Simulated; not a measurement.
# Tm2Cl4, PBE +U: a self-consistent calculation at fixed positions

Program: an electronic-structure code (development build), plane waves with its own PAW datasets. The cell is a known structure type with other elements put in, at an estimated volume. It was generated, and needn't be a real material.

## Input

Lengths are in Å, energies in eV and positions fractional. Keys for the starting density, mixing and convergence are left out.

```yaml
crystal:
  lattice:
    - [3.27120927, 3.27120927, 0.0]
    - [-3.27120927, 3.27120927, 0.0]
    - [0.0, 0.0, 6.54241854]
  atoms:
    - { symbol: Tm, position: [0.0, 0.0, 0.0], spin: 1.0 }
    - { symbol: Tm, position: [0.5, 0.5, 0.5], spin: 1.0 }
    - { symbol: Cl, position: [0.5, 0.0, 0.25] }
    - { symbol: Cl, position: [0.0, 0.5, 0.75] }
    - { symbol: Cl, position: [0.5, 0.0, 0.75] }
    - { symbol: Cl, position: [0.0, 0.5, 0.25] }
kpoints:
  mp_grid: { grid: [4, 4, 3], shift: [0.0, 0.0, 0.0] }
magnetization:
  spin_polarized: true
scf:
  occupations: { method: fermi_dirac, width: 0.0684 }
hamiltonian:
  pseudopotentials: { kind: paw }
  xc: pbe
  hubbard:
    projectors: all-electron-ortho-atomic
    sites: [{ species: Tm, l: f, u_eff: 4.12 }]
basis:
  ecutwfc: 420
```

## Result

- Free energy: -30153.9052 eV per cell, -5025.6509 eV per atom (its zero depends on the PAW datasets)
- Energy extrapolated to zero smearing: -30153.9052 eV per cell
- Valence electrons: 74
- k-points at the start of the run: 12
- Spin: collinear
- Total spin moment of the cell: about 2.0 μB

Electrons near each atom are the smooth valence density's integral over a sphere (radii in Å: Tm 1.40, Cl 1.28). The spheres may overlap, only waves up to 11 Å⁻¹ are summed, and the values aren't ionic charges. The spin moments are the program's own, from other spheres that don't overlap.

| Atom | Electrons | Spin moment, μB |
|---|---|---|
| Tm 1 | 20.93 | 1.00 |
| Tm 2 | 20.93 | 1.00 |
| Cl 3 | 6.31 | 0.00 |
| Cl 4 | 6.31 | 0.00 |
| Cl 5 | 6.31 | 0.00 |
| Cl 6 | 6.31 | 0.00 |

Long-wave Fourier components of the smooth valence density, as the integral over the cell of the density times exp(-iG·r), in electrons:

| h k l | d, Å | Re | Im |
|---|---|---|---|
| 0 1 1 | 3.777 | 35.5 | 0.00 |
| 0 1 -1 | 3.777 | 35.5 | 0.00 |
| 1 0 1 | 3.777 | 35.5 | 0.00 |
| 1 0 -1 | 3.777 | 35.5 | 0.00 |
| 0 0 2 | 3.271 | 17.4 | 0.00 |
| 1 1 0 | 3.271 | 17.4 | 0.00 |
| 1 -1 0 | 3.271 | 17.4 | 0.00 |
| 2 0 0 | 2.313 | 35.5 | 0.00 |
| 0 2 0 | 2.313 | 35.5 | 0.00 |
| 1 1 2 | 2.313 | 35.5 | 0.00 |
| 1 1 -2 | 2.313 | 35.5 | 0.00 |
| 1 -1 2 | 2.313 | 35.5 | 0.00 |
| 1 -1 -2 | 2.313 | 35.5 | 0.00 |
| 0 1 3 | 1.973 | 23.2 | 0.00 |

This state isn't known to be the ground state. An open f shell has many self-consistent states, and a run often ends in a higher one.
